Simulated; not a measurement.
# Tm2Se2, r2SCAN: a self-consistent calculation at fixed positions

Program: an electronic-structure code (development build), plane waves with its own PAW datasets. The cell is a known structure type with other elements put in, at an estimated volume. It was generated, and needn't be a real material.

## Input

Lengths are in Å, energies in eV and positions fractional. Keys for the starting density, mixing and convergence are left out.

```yaml
crystal:
  lattice:
    - [5.87960593, 2.93980297, 2.93980297]
    - [2.93980297, 5.87960593, 2.93980297]
    - [2.93980297, 2.93980297, 5.87960593]
  atoms:
    - { symbol: Tm, position: [0.0, 0.0, 0.0], spin: 1.0 }
    - { symbol: Tm, position: [0.5, 0.5, 0.5], spin: 1.0 }
    - { symbol: Se, position: [0.25, 0.25, 0.25] }
    - { symbol: Se, position: [0.75, 0.75, 0.75] }
kpoints:
  mp_grid: { grid: [5, 5, 5], shift: [0.0, 0.0, 0.0] }
magnetization:
  spin_polarized: true
scf:
  occupations: { method: gaussian, width: 0.0329 }
hamiltonian:
  pseudopotentials: { kind: paw }
  xc: r2scan
basis:
  ecutwfc: 500
```

## Result

- Free energy: -36810.7450 eV per cell, -9202.6863 eV per atom (its zero depends on the PAW datasets)
- Energy extrapolated to zero smearing: -36810.7435 eV per cell
- Valence electrons: 78
- k-points at the start of the run: 19
- Spin: collinear
- Total spin moment of the cell: about 2.3 μB

Electrons near each atom are the smooth valence density's integral over a sphere (radii in Å: Tm 1.40, Se 1.40). The spheres may overlap, only waves up to 11 Å⁻¹ are summed, and the values aren't ionic charges. The spin moments are the program's own, from other spheres that don't overlap.

| Atom | Electrons | Spin moment, μB |
|---|---|---|
| Tm 1 | 20.86 | 1.21 |
| Tm 2 | 20.86 | 1.21 |
| Se 3 | 15.25 | -0.01 |
| Se 4 | 15.25 | -0.01 |

Long-wave Fourier components of the smooth valence density, as its integral over the cell times exp(-iG·r), in electrons:

| h k l | d, Å | Re | Im |
|---|---|---|---|
| 2 2 2 | 3.395 | 10.1 | 0.00 |
| 0 1 1 | 3.395 | 10.1 | 0.00 |
| 1 0 1 | 3.395 | 10.1 | 0.00 |
| 1 1 0 | 3.395 | 10.1 | 0.00 |
| 1 2 1 | 2.940 | 52.9 | 0.00 |
| 2 1 1 | 2.940 | 52.9 | 0.00 |
| 1 1 2 | 2.940 | 52.9 | 0.00 |
| 2 3 3 | 2.079 | 40.4 | 0.00 |
| 3 3 2 | 2.079 | 40.4 | 0.00 |
| 3 2 3 | 2.079 | 40.4 | 0.00 |
| 0 1 -1 | 2.079 | 40.4 | 0.00 |
| 1 0 -1 | 2.079 | 40.4 | 0.00 |
| 1 -1 0 | 2.079 | 40.4 | 0.00 |
| 4 3 3 | 1.773 | 7.06 | 0.00 |

This state isn't known to be the ground state. An open f shell has many self-consistent states, and a run often ends in a higher one.
